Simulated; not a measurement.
# YbB6, PBE: a self-consistent calculation at fixed positions

Program: an electronic-structure code (development build), plane waves with its own PAW datasets. The cell is disordered. It was generated, and needn't be a real material.

## Input

Lengths are in Å, energies in eV and positions fractional. Keys for the starting density, mixing and convergence are left out.

```yaml
crystal:
  lattice:
    - [4.359679, -0.311377, 0.569113]
    - [0.262244, 4.0407, -0.411629]
    - [0.424067, -0.564079, 4.49014]
  atoms:
    - { symbol: Yb, position: [0.019959, 0.544647, 0.998515] }
    - { symbol: B, position: [0.725581, 0.105781, 0.3006] }
    - { symbol: B, position: [0.715103, 0.544655, 0.57119] }
    - { symbol: B, position: [0.448702, 0.465804, 0.28385] }
    - { symbol: B, position: [0.929605, 0.958855, 0.661954] }
    - { symbol: B, position: [0.549277, 0.221056, 0.825721] }
    - { symbol: B, position: [0.259189, 0.04387, 0.332349] }
kpoints:
  mp_grid: { grid: [4, 5, 4], shift: [0.0, 0.5, 0.0] }
magnetization:
  spin_polarized: false
scf:
  occupations: { method: fermi_dirac }
  lower_state_search: "off"
hamiltonian:
  pseudopotentials: { kind: paw }
  xc: pbe
basis:
  ecutwfc: 420
```

## Result

- Free energy: -14724.6454 eV per cell, -2103.5208 eV per atom (its zero depends on the PAW datasets)
- Energy extrapolated to zero smearing: -14724.5817 eV per cell
- Valence electrons: 42
- k-points at the start of the run: 42
- Spin: not polarised

Electrons near each atom are the smooth valence density's integral over a sphere (radii in Å: Yb 1.40, B 1.15). The spheres may overlap, only waves up to 11 Å⁻¹ are summed, and the values aren't ionic charges.

| Atom | Electrons |
|---|---|
| Yb 1 | 22.26 |
| B 2 | 2.64 |
| B 3 | 2.79 |
| B 4 | 2.74 |
| B 5 | 2.74 |
| B 6 | 2.62 |
| B 7 | 2.57 |

Long-wave Fourier components of the smooth valence density, as its integral over the cell times exp(-iG·r), in electrons:

| h k l | d, Å | Re | Im |
|---|---|---|---|
| 0 0 1 | 4.318 | 15.5 | -1.05 |
| 1 0 0 | 4.289 | 16.5 | 0.34 |
| 0 1 0 | 3.971 | -16.4 | 2.34 |
| 1 0 1 | 3.467 | 14.7 | -1.62 |
| 0 1 -1 | 3.305 | -16.0 | 4.25 |
| 1 1 0 | 2.961 | -12.5 | 7.78 |
| 1 -1 0 | 2.869 | -13.8 | -4.65 |
| 1 -1 1 | 2.830 | -16.0 | -1.65 |
| 1 0 -1 | 2.744 | 16.4 | -3.93 |
| 0 1 1 | 2.649 | -15.1 | 3.49 |
| 1 1 -1 | 2.447 | -13.0 | 6.93 |
| 1 1 1 | 2.437 | -13.8 | 6.21 |
| 0 0 2 | 2.159 | 11.2 | 0.80 |
| 2 0 0 | 2.144 | 11.9 | -3.02 |

This state isn't known to be the ground state.
